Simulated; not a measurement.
# RhK4As2, LDA with spin-orbit coupling: a self-consistent calculation at fixed positions

Program: an electronic-structure code (development build), plane waves with its own PAW datasets. The cell is a known structure type with other elements put in, at an estimated volume. It was generated, and needn't be a real material.

## Input

Lengths are in Å, energies in eV and positions fractional. Keys for the starting density, mixing and convergence are left out.

```yaml
crystal:
  lattice:
    - [2.87222258, 4.97483445, 0.0]
    - [-2.87222258, 4.97483445, 0.0]
    - [0.0, -3.31655329, 8.69650343]
  atoms:
    - { symbol: Rh, position: [0.0, 0.0, 0.0], spin: 1, spin_axis: [0.5, 0.86603, 0.0] }
    - { symbol: K, position: [0.37615, 0.37615, 0.12845] }
    - { symbol: K, position: [0.62385, 0.62385, 0.87155] }
    - { symbol: As, position: [0.07985, 0.07985, 0.23955] }
    - { symbol: As, position: [0.92015, 0.92015, 0.76045] }
    - { symbol: K, position: [0.20833, 0.20833, 0.62499] }
    - { symbol: K, position: [0.79167, 0.79167, 0.37501] }
kpoints:
  mp_grid: { grid: [4, 4, 2], shift: [0.5, 0.5, 0.0] }
magnetization:
  noncollinear: true
  spin_orbit: true
scf:
  occupations: { method: fermi_dirac, width: 0.0173 }
hamiltonian:
  pseudopotentials: { kind: paw_fr }
  xc: lda
basis:
  ecutwfc: 420
```

## Result

- Free energy: -21813.7203 eV per cell, -3116.2458 eV per atom (its zero depends on the PAW datasets)
- Energy extrapolated to zero smearing: -21813.7165 eV per cell
- Valence electrons: 83
- k-points at the start of the run: 16
- Spin: spinor wavefunctions
- Total spin moment of the cell: about (0.0, 0.0, 0.0) μB

Electrons near each atom are the smooth valence density's integral over a sphere (radii in Å: Rh 1.40, K 1.40, As 1.40). The spheres may overlap, only waves up to 11 Å⁻¹ are summed, and the values aren't ionic charges. The spin moments are the program's own, under a smooth weight round each atom that overlaps its neighbours', so an atom can show some of a neighbour's spin and they needn't add up to the total.

| Atom | Electrons | Spin moment (x, y, z), μB |
|---|---|---|
| Rh 1 | 16.76 | 0.01, 0.01, 0.00 |
| K 2 | 7.83 | 0.00, 0.00, 0.00 |
| K 3 | 7.83 | 0.00, 0.00, 0.00 |
| As 4 | 14.41 | 0.00, 0.00, 0.00 |
| As 5 | 14.41 | 0.00, 0.00, 0.00 |
| K 6 | 7.82 | 0.00, 0.00, 0.00 |
| K 7 | 7.82 | 0.00, 0.00, 0.00 |

Long-wave Fourier components of the smooth valence density, as its integral over the cell times exp(-iG·r), in electrons:

| h k l | d, Å | Re | Im |
|---|---|---|---|
| 0 0 1 | 8.697 | 17.8 | 0.00 |
| 1 0 0 | 4.887 | 30.5 | 0.00 |
| 0 1 0 | 4.887 | 30.5 | 0.00 |
| 1 1 -1 | 4.887 | 30.5 | 0.00 |
| 1 1 0 | 4.648 | 16.0 | 0.00 |
| 1 0 -1 | 4.648 | 16.0 | 0.00 |
| 0 1 -1 | 4.648 | 16.0 | 0.00 |
| 0 0 2 | 4.348 | -11.1 | 0.00 |
| 1 0 1 | 3.956 | -3.35 | 0.00 |
| 0 1 1 | 3.956 | -3.35 | 0.00 |
| 1 1 -2 | 3.956 | -3.34 | 0.00 |
| 1 1 1 | 3.601 | 13.8 | 0.00 |
| 0 1 -2 | 3.601 | 13.8 | 0.00 |
| 1 0 -2 | 3.601 | 13.8 | 0.00 |

This state isn't known to be the ground state.
